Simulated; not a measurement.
# Fe6Al4Ge6, PBE: a self-consistent calculation at fixed positions

Program: an electronic-structure code (development build), plane waves with its own PAW datasets. The cell is a known structure type with other elements put in, then strained and with its atoms displaced. It was generated, and needn't be a real material.

## Input

Lengths are in Å, energies in eV and positions fractional. Keys for the starting density, mixing and convergence are left out.

```yaml
crystal:
  lattice:
    - [4.641082, -0.14566, -0.070802]
    - [-1.424383, 6.457945, 0.250652]
    - [-2.098645, -1.658698, 6.943363]
  atoms:
    - { symbol: Fe, position: [0.059053, 0.285468, 0.406269] }
    - { symbol: Fe, position: [0.945661, 0.702716, 0.604124] }
    - { symbol: Fe, position: [0.129709, 0.320731, 0.068807] }
    - { symbol: Fe, position: [0.91026, 0.70182, 0.954054] }
    - { symbol: Fe, position: [0.363224, 0.034083, 0.218679] }
    - { symbol: Fe, position: [0.61671, 0.973201, 0.77276] }
    - { symbol: Al, position: [0.06159, 0.638686, 0.284508] }
    - { symbol: Al, position: [0.941753, 0.348069, 0.740602] }
    - { symbol: Al, position: [0.374378, 0.670086, 0.03147] }
    - { symbol: Al, position: [0.57901, 0.298685, 0.952352] }
    - { symbol: Ge, position: [0.278477, 0.044291, 0.546798] }
    - { symbol: Ge, position: [0.723929, 0.973304, 0.450725] }
    - { symbol: Ge, position: [0.557943, 0.416942, 0.369612] }
    - { symbol: Ge, position: [0.465004, 0.570481, 0.658662] }
    - { symbol: Ge, position: [0.813999, 0.009113, 0.105404] }
    - { symbol: Ge, position: [0.164783, 0.99149, 0.865646] }
kpoints:
  mp_grid: { grid: [4, 3, 3], shift: [0.5, 0.0, 0.5] }
magnetization:
  spin_polarized: false
scf:
  occupations: { method: fermi_dirac }
  lower_state_search: "off"
hamiltonian:
  pseudopotentials: { kind: paw }
  xc: pbe
basis:
  ecutwfc: 420
```

## Result

- Free energy: -54803.2837 eV per cell, -3425.2052 eV per atom (its zero depends on the PAW datasets)
- Energy extrapolated to zero smearing: -54803.1718 eV per cell
- Valence electrons: 192
- k-points at the start of the run: 18
- Spin: not polarised

Electrons near each atom are the smooth valence density's integral over a sphere (radii in Å: Fe 1.40, Al 1.40, Ge 1.40). The spheres may overlap, only waves up to 11 Å⁻¹ are summed, and the values aren't ionic charges.

| Atom | Electrons |
|---|---|
| Fe 1 | 16.23 |
| Fe 2 | 16.15 |
| Fe 3 | 16.32 |
| Fe 4 | 16.37 |
| Fe 5 | 16.32 |
| Fe 6 | 16.47 |
| Al 7 | 2.21 |
| Al 8 | 2.31 |
| Al 9 | 2.63 |
| Al 10 | 2.57 |
| Ge 11 | 13.69 |
| Ge 12 | 13.52 |
| Ge 13 | 13.37 |
| Ge 14 | 13.32 |
| Ge 15 | 13.64 |
| Ge 16 | 13.75 |

Long-wave Fourier components of the smooth valence density, as its integral over the cell times exp(-iG·r), in electrons:

| h k l | d, Å | Re | Im |
|---|---|---|---|
| 0 0 1 | 6.968 | -9.15 | 2.08 |
| 0 1 0 | 6.274 | 33.9 | -2.73 |
| 0 1 -1 | 5.234 | 43.2 | 3.26 |
| 1 0 -1 | 4.318 | 24.2 | -0.90 |
| 1 0 0 | 4.246 | 12.1 | -2.25 |
| 0 1 1 | 4.245 | -26.0 | 4.52 |
| 1 -1 0 | 4.130 | 19.5 | -2.89 |
| 1 -1 -1 | 3.883 | -11.5 | 1.31 |
| 0 0 2 | 3.484 | 16.7 | -2.63 |
| 0 1 -2 | 3.356 | -20.4 | -2.87 |
| 1 1 -1 | 3.301 | -0.38 | 2.70 |
| 1 -1 1 | 3.294 | 8.13 | 1.85 |
| 1 0 -2 | 3.279 | 44.7 | 3.24 |
| 1 0 1 | 3.187 | 11.1 | -2.89 |

This state isn't known to be the ground state.
